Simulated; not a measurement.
# TbBi2ClO4, PBE: a self-consistent calculation at fixed positions

Program: an electronic-structure code (development build), plane waves with its own PAW datasets. The cell matches entry 1526495 of the Crystallography Open Database, at 0.965 times its volume per atom.

## Input

Lengths are in Å, energies in eV and positions fractional. Keys for the starting density, mixing and convergence are left out.

```yaml
crystal:
  lattice:
    - [3.81716719, 0.0, 0.0]
    - [0.0, 3.81716719, 0.0]
    - [0.0, 0.0, 8.8075553]
  atoms:
    - { symbol: Tb, position: [0.0, 0.0, 0.0] }
    - { symbol: Bi, position: [0.5, 0.5, 0.7182] }
    - { symbol: Bi, position: [0.5, 0.5, 0.2818] }
    - { symbol: Cl, position: [0.0, 0.0, 0.5] }
    - { symbol: O, position: [0.5, 0.0, 0.842] }
    - { symbol: O, position: [0.0, 0.5, 0.842] }
    - { symbol: O, position: [0.5, 0.0, 0.158] }
    - { symbol: O, position: [0.0, 0.5, 0.158] }
kpoints:
  mp_grid: { grid: [5, 5, 2], shift: [0.5, 0.5, 0.0] }
magnetization:
  spin_polarized: true
scf:
  occupations: { method: fermi_dirac, width: 0.1124 }
hamiltonian:
  pseudopotentials: { kind: paw }
  xc: pbe
basis:
  ecutwfc: 420
```

## Result

- Free energy: -38091.8258 eV per cell, -4761.4782 eV per atom (its zero depends on the PAW datasets)
- Energy extrapolated to zero smearing: -38091.7193 eV per cell
- Valence electrons: 80
- k-points at the start of the run: 12
- Spin: collinear
- Total spin moment of the cell: about 6.1 μB

Electrons near each atom are the smooth valence density's integral over a sphere (radii in Å: Tb 1.40, Bi 1.40, Cl 1.28, O 0.95). The spheres may overlap, only waves up to 11 Å⁻¹ are summed, and the values aren't ionic charges. The spin moments are the program's own, from other spheres that don't overlap.

| Atom | Electrons | Spin moment, μB |
|---|---|---|
| Tb 1 | 16.84 | 5.89 |
| Bi 2 | 12.81 | 0.00 |
| Bi 3 | 12.81 | 0.00 |
| Cl 4 | 6.21 | 0.00 |
| O 5 | 5.73 | 0.02 |
| O 6 | 5.73 | 0.02 |
| O 7 | 5.73 | 0.02 |
| O 8 | 5.73 | 0.02 |

Long-wave Fourier components of the smooth valence density, as its integral over the cell times exp(-iG·r), in electrons:

| h k l | d, Å | Re | Im |
|---|---|---|---|
| 0 0 1 | 8.808 | 18.4 | 0.00 |
| 0 0 2 | 4.404 | -8.50 | 0.00 |
| 0 1 0 | 3.817 | -1.11 | 0.00 |
| 1 0 0 | 3.817 | -1.11 | 0.00 |
| 0 1 1 | 3.502 | 12.3 | 0.00 |
| 0 1 -1 | 3.502 | 12.3 | 0.00 |
| 1 0 1 | 3.502 | 12.3 | 0.00 |
| 1 0 -1 | 3.502 | 12.3 | 0.00 |
| 0 0 3 | 2.936 | -1.03 | 0.00 |
| 0 1 2 | 2.884 | 28.4 | 0.00 |
| 0 1 -2 | 2.884 | 28.4 | 0.00 |
| 1 0 2 | 2.884 | 28.4 | 0.00 |
| 1 0 -2 | 2.884 | 28.4 | 0.00 |
| 1 1 0 | 2.699 | 10.7 | 0.00 |

This state isn't known to be the ground state. An open f shell has many self-consistent states, and a run often ends in a higher one.
